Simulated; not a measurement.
# FeBr2, HSE06: a self-consistent calculation at fixed positions

Program: an electronic-structure code (development build), plane waves with its own PAW datasets. The cell matches entry 9009102 of the Crystallography Open Database, at 1.029 times its volume per atom.

## Input

Lengths are in Å, energies in eV and positions fractional. Keys for the starting density, mixing and convergence are left out.

```yaml
crystal:
  lattice:
    - [3.775667, 0.0, 0.0]
    - [-1.887834, 3.269829, 0.0]
    - [0.0, 0.0, 6.228841]
  atoms:
    - { symbol: Fe, position: [0.0, 0.0, 0.0] }
    - { symbol: Br, position: [0.33333, 0.66667, 0.25] }
    - { symbol: Br, position: [0.66667, 0.33333, 0.75] }
kpoints:
  mp_grid: { grid: [3, 3, 2], shift: [0, 0, 0] }
magnetization:
  spin_polarized: false
scf:
  occupations: { method: cold, width: 0.0224 }
hamiltonian:
  pseudopotentials: { kind: paw }
  xc: hse06
basis:
  ecutwfc: 420
```

## Result

The hybrid ran on the mesh above. Its free energy and density were then corrected to a 6×6×3 mesh, by adding the change that a PBE run showed between the two meshes.

- Free energy: -10049.6250 eV per cell, -3349.8750 eV per atom (its zero depends on the PAW datasets)
- Valence electrons: 30
- k-points at the start of the run: 6
- Spin: not polarised

Electrons near each atom are the smooth valence density's integral over a sphere (radii in Å: Fe 1.40, Br 1.40). The spheres may overlap, only waves up to 11 Å⁻¹ are summed, and the values aren't ionic charges.

| Atom | Electrons |
|---|---|
| Fe 1 | 15.03 |
| Br 2 | 6.07 |
| Br 3 | 6.07 |

Long-wave Fourier components of the smooth valence density, as its integral over the cell times exp(-iG·r), in electrons:

| h k l | d, Å | Re | Im |
|---|---|---|---|
| 0 0 1 | 6.229 | 14.5 | 0.00 |
| 0 1 0 | 3.270 | 8.57 | 0.00 |
| 1 0 0 | 3.270 | 8.57 | 0.00 |
| 1 -1 0 | 3.270 | 8.57 | 0.00 |
| 0 0 2 | 3.114 | 5.53 | 0.00 |
| 0 1 1 | 2.895 | 15.7 | 0.00 |
| 0 1 -1 | 2.895 | 6.51 | 0.00 |
| 1 0 1 | 2.895 | 6.51 | 0.00 |
| 1 0 -1 | 2.895 | 15.7 | 0.00 |
| 1 -1 1 | 2.895 | 15.7 | 0.00 |
| 1 -1 -1 | 2.895 | 6.51 | 0.00 |
| 0 1 2 | 2.255 | 10.7 | 0.00 |
| 0 1 -2 | 2.255 | 10.7 | 0.00 |
| 1 0 2 | 2.255 | 10.7 | 0.00 |

This state isn't known to be the ground state.
